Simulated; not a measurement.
# Sb2Te3, a composed functional: a self-consistent calculation at fixed positions

Program: an electronic-structure code (development build), plane waves with its own PAW datasets. The cell matches entry 1530738 of the Crystallography Open Database, at 0.991 times its volume per atom.

## Input

Lengths are in Å, energies in eV and positions fractional. Keys for the starting density, mixing and convergence are left out.

```yaml
crystal:
  lattice:
    - [2.1183384, 1.22302392, 9.95536306]
    - [-2.1183384, 1.22302392, 9.95536306]
    - [0.0, -2.44604784, 9.95536306]
  atoms:
    - { symbol: Sb, position: [0.6, 0.6, 0.6] }
    - { symbol: Sb, position: [0.4, 0.4, 0.4] }
    - { symbol: Te, position: [0.789, 0.789, 0.789] }
    - { symbol: Te, position: [0.211, 0.211, 0.211] }
    - { symbol: Te, position: [0.0, 0.0, 0.0] }
kpoints:
  mp_grid: { grid: [5, 5, 5], shift: [0.5, 0.5, 0.5] }
magnetization:
  spin_polarized: false
scf:
  occupations: { method: fermi_dirac, width: 0.0582 }
  lower_state_search: "off"
hamiltonian:
  pseudopotentials: { kind: paw }
  xc: { exchange: r2scan, correlation: pbe }
basis:
  ecutwfc: 500
```

## Result

- Free energy: -33980.9856 eV per cell, -6796.1971 eV per atom (its zero depends on the PAW datasets)
- Energy extrapolated to zero smearing: -33980.9841 eV per cell
- Valence electrons: 78
- k-points at the start of the run: 19
- Spin: not polarised

Electrons near each atom are the smooth valence density's integral over a sphere (radii in Å: Sb 1.40, Te 1.40). The spheres may overlap, only waves up to 11 Å⁻¹ are summed, and the values aren't ionic charges.

| Atom | Electrons |
|---|---|
| Sb 1 | 12.90 |
| Sb 2 | 12.90 |
| Te 3 | 14.07 |
| Te 4 | 14.07 |
| Te 5 | 14.11 |

Long-wave Fourier components of the smooth valence density, as its integral over the cell times exp(-iG·r), in electrons:

| h k l | d, Å | Re | Im |
|---|---|---|---|
| 1 1 1 | 9.955 | 3.58 | 0.00 |
| 2 2 2 | 4.978 | -8.90 | 0.00 |
| 0 0 1 | 3.642 | -0.23 | 0.00 |
| 0 1 0 | 3.642 | -0.23 | 0.00 |
| 1 0 0 | 3.642 | -0.23 | 0.00 |
| 1 1 0 | 3.563 | -2.04 | 0.00 |
| 0 1 1 | 3.563 | -2.04 | 0.00 |
| 1 0 1 | 3.563 | -2.04 | 0.00 |
| 3 3 3 | 3.318 | 11.2 | 0.00 |
| 1 1 2 | 3.293 | 6.12 | 0.00 |
| 1 2 1 | 3.293 | 6.12 | 0.00 |
| 2 1 1 | 3.293 | 6.12 | 0.00 |
| 2 2 1 | 3.126 | 46.2 | 0.00 |
| 1 2 2 | 3.126 | 46.2 | 0.00 |

This state isn't known to be the ground state.
